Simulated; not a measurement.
# Zn2Tm2, r2SCANh: a self-consistent calculation at fixed positions

Program: an electronic-structure code (development build), plane waves with its own PAW datasets. The cell is strained, with displaced atoms. It was generated, and needn't be a real material.

## Input

Lengths are in Å, energies in eV and positions fractional. Keys for the starting density, mixing and convergence are left out.

```yaml
crystal:
  lattice:
    - [3.509653, -0.002411, -3.512414]
    - [-0.001114, 3.515115, 0.001297]
    - [3.488795, 0.000184, 3.491557]
  atoms:
    - { symbol: Zn, position: [0.018654, 0.50095, 0.507695] }
    - { symbol: Zn, position: [0.49075, 0.487859, 0.987658] }
    - { symbol: Tm, position: [0.0242, 0.013843, 0.023567] }
    - { symbol: Tm, position: [0.498937, 0.045527, 0.491351] }
kpoints:
  mp_grid: { grid: [2, 3, 2], shift: [0, 0, 0] }
magnetization:
  spin_polarized: false
scf:
  occupations: { method: fermi_dirac, width: 0.016 }
hamiltonian:
  pseudopotentials: { kind: paw }
  xc: r2scanh
basis:
  ecutwfc: 500
```

## Result

The hybrid ran on the mesh above. Its free energy and density were then corrected to a 4×5×4 mesh, by adding the change that an r2SCAN run showed between the two meshes.

- Free energy: -32489.3764 eV per cell, -8122.3441 eV per atom (its zero depends on the PAW datasets)
- Valence electrons: 70
- k-points at the start of the run: 8
- Spin: not polarised

Electrons near each atom are the smooth valence density's integral over a sphere (radii in Å: Zn 1.40, Tm 1.40). The spheres may overlap, only waves up to 11 Å⁻¹ are summed, and the values aren't ionic charges.

| Atom | Electrons |
|---|---|
| Zn 1 | 11.26 |
| Zn 2 | 11.29 |
| Tm 3 | 20.84 |
| Tm 4 | 20.84 |

Long-wave Fourier components of the smooth valence density, as its integral over the cell times exp(-iG·r), in electrons:

| h k l | d, Å | Re | Im |
|---|---|---|---|
| 1 0 0 | 4.965 | -0.28 | -4.96 |
| 0 0 1 | 4.936 | -0.20 | -2.66 |
| 0 1 0 | 3.515 | 15.0 | -6.98 |
| 1 0 -1 | 3.502 | 15.7 | -0.07 |
| 1 0 1 | 3.499 | 15.1 | -3.75 |
| 1 -1 0 | 2.870 | 0.66 | -4.60 |
| 1 1 0 | 2.868 | 0.14 | 2.77 |
| 0 1 1 | 2.863 | 0.08 | -1.71 |
| 0 1 -1 | 2.863 | 0.84 | 6.34 |
| 2 0 0 | 2.483 | 42.0 | -4.86 |
| 1 -1 -1 | 2.482 | 42.3 | 3.24 |
| 1 -1 1 | 2.481 | 41.6 | 1.04 |
| 1 1 -1 | 2.480 | 41.9 | -5.95 |
| 1 1 1 | 2.479 | 41.2 | -8.05 |

A later search on this cell and these settings reached a state 42 meV per atom lower, so the state above isn't the ground state.
